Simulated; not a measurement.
# O8Ni2Mn4, PBE +U: a self-consistent calculation at fixed positions

Program: an electronic-structure code (development build), plane waves with its own PAW datasets. The cell is strained, with displaced atoms. It was generated, and needn't be a real material.

## Input

Lengths are in Å, energies in eV and positions fractional. Keys for the starting density, mixing and convergence are left out.

```yaml
crystal:
  lattice:
    - [0.102982, 4.303257, 4.346286]
    - [4.245789, 0.087436, 4.361832]
    - [4.138899, 4.211914, 0.194326]
  atoms:
    - { symbol: O, position: [0.386364, 0.378319, 0.380722] }
    - { symbol: O, position: [0.398837, 0.870175, 0.865355] }
    - { symbol: O, position: [0.393692, 0.384703, 0.848152] }
    - { symbol: O, position: [0.8646, 0.407143, 0.864493] }
    - { symbol: O, position: [0.830482, 0.390379, 0.389263] }
    - { symbol: O, position: [0.867632, 0.863943, 0.860882] }
    - { symbol: O, position: [0.38694, 0.844573, 0.384184] }
    - { symbol: O, position: [0.869444, 0.852924, 0.413209] }
    - { symbol: Ni, position: [0.000848, 0.002793, 0.003806], spin: 2.0 }
    - { symbol: Ni, position: [0.251867, 0.256464, 0.244448], spin: -2.0 }
    - { symbol: Mn, position: [0.62911, 0.621246, 0.622461], spin: 4.5 }
    - { symbol: Mn, position: [0.120933, 0.638733, 0.615198], spin: -4.5 }
    - { symbol: Mn, position: [0.616909, 0.618832, 0.14013], spin: 4.5 }
    - { symbol: Mn, position: [0.615994, 0.132553, 0.626303], spin: -4.5 }
kpoints:
  mp_grid: { grid: [4, 4, 4], shift: [0.5, 0.5, 0.5] }
magnetization:
  spin_polarized: true
scf:
  occupations: { method: fermi_dirac }
hamiltonian:
  pseudopotentials: { kind: paw }
  xc: pbe
  hubbard:
    projectors: atomic
    sites:
      - { species: Mn, l: d, u_eff: 6.47 }
      - { species: Ni, l: d, u_eff: 2.09 }
basis:
  ecutwfc: 420
```

## Result

- Free energy: -31798.8104 eV per cell, -2271.3436 eV per atom (its zero depends on the PAW datasets)
- Energy extrapolated to zero smearing: -31798.7221 eV per cell
- Valence electrons: 144
- k-points at the start of the run: 32
- Spin: collinear
- Total spin moment of the cell: about -12.0 μB

Electrons near each atom are the smooth valence density's integral over a sphere (radii in Å: O 0.95, Ni 1.38, Mn 1.40). The spheres may overlap, only waves up to 11 Å⁻¹ are summed, and the values aren't ionic charges. The spin moments are the program's own, from other spheres that don't overlap.

| Atom | Electrons | Spin moment, μB |
|---|---|---|
| O 1 | 5.71 | 0.22 |
| O 2 | 5.69 | 0.26 |
| O 3 | 5.73 | 0.25 |
| O 4 | 5.70 | 0.26 |
| O 5 | 5.75 | 0.22 |
| O 6 | 5.68 | 0.25 |
| O 7 | 5.73 | 0.22 |
| O 8 | 5.74 | 0.23 |
| Ni 9 | 17.72 | 1.53 |
| Ni 10 | 17.75 | 1.50 |
| Mn 11 | 14.93 | -3.65 |
| Mn 12 | 14.94 | -3.63 |
| Mn 13 | 15.00 | -3.63 |
| Mn 14 | 14.89 | -3.71 |

Long-wave Fourier components of the smooth valence density, as its integral over the cell times exp(-iG·r), in electrons:

| h k l | d, Å | Re | Im |
|---|---|---|---|
| 1 1 1 | 4.999 | -4.51 | -5.29 |
| 0 1 0 | 4.866 | -5.93 | 4.59 |
| 1 0 0 | 4.838 | -5.93 | 4.52 |
| 0 0 1 | 4.703 | -5.86 | 3.27 |
| 1 1 0 | 4.250 | 1.81 | 0.46 |
| 1 0 1 | 4.211 | -0.46 | -0.80 |
| 0 1 1 | 4.137 | 1.49 | -0.62 |
| 2 1 1 | 3.057 | 27.7 | -1.96 |
| 1 2 1 | 3.041 | 27.5 | -2.70 |
| 1 -1 0 | 2.955 | 27.5 | -3.92 |
| 1 1 2 | 2.947 | 27.2 | 0.66 |
| 0 1 -1 | 2.930 | 27.3 | -4.03 |
| 1 0 -1 | 2.893 | 27.3 | -2.29 |
| 2 2 1 | 2.621 | 22.6 | -25.8 |

This state isn't known to be the ground state.
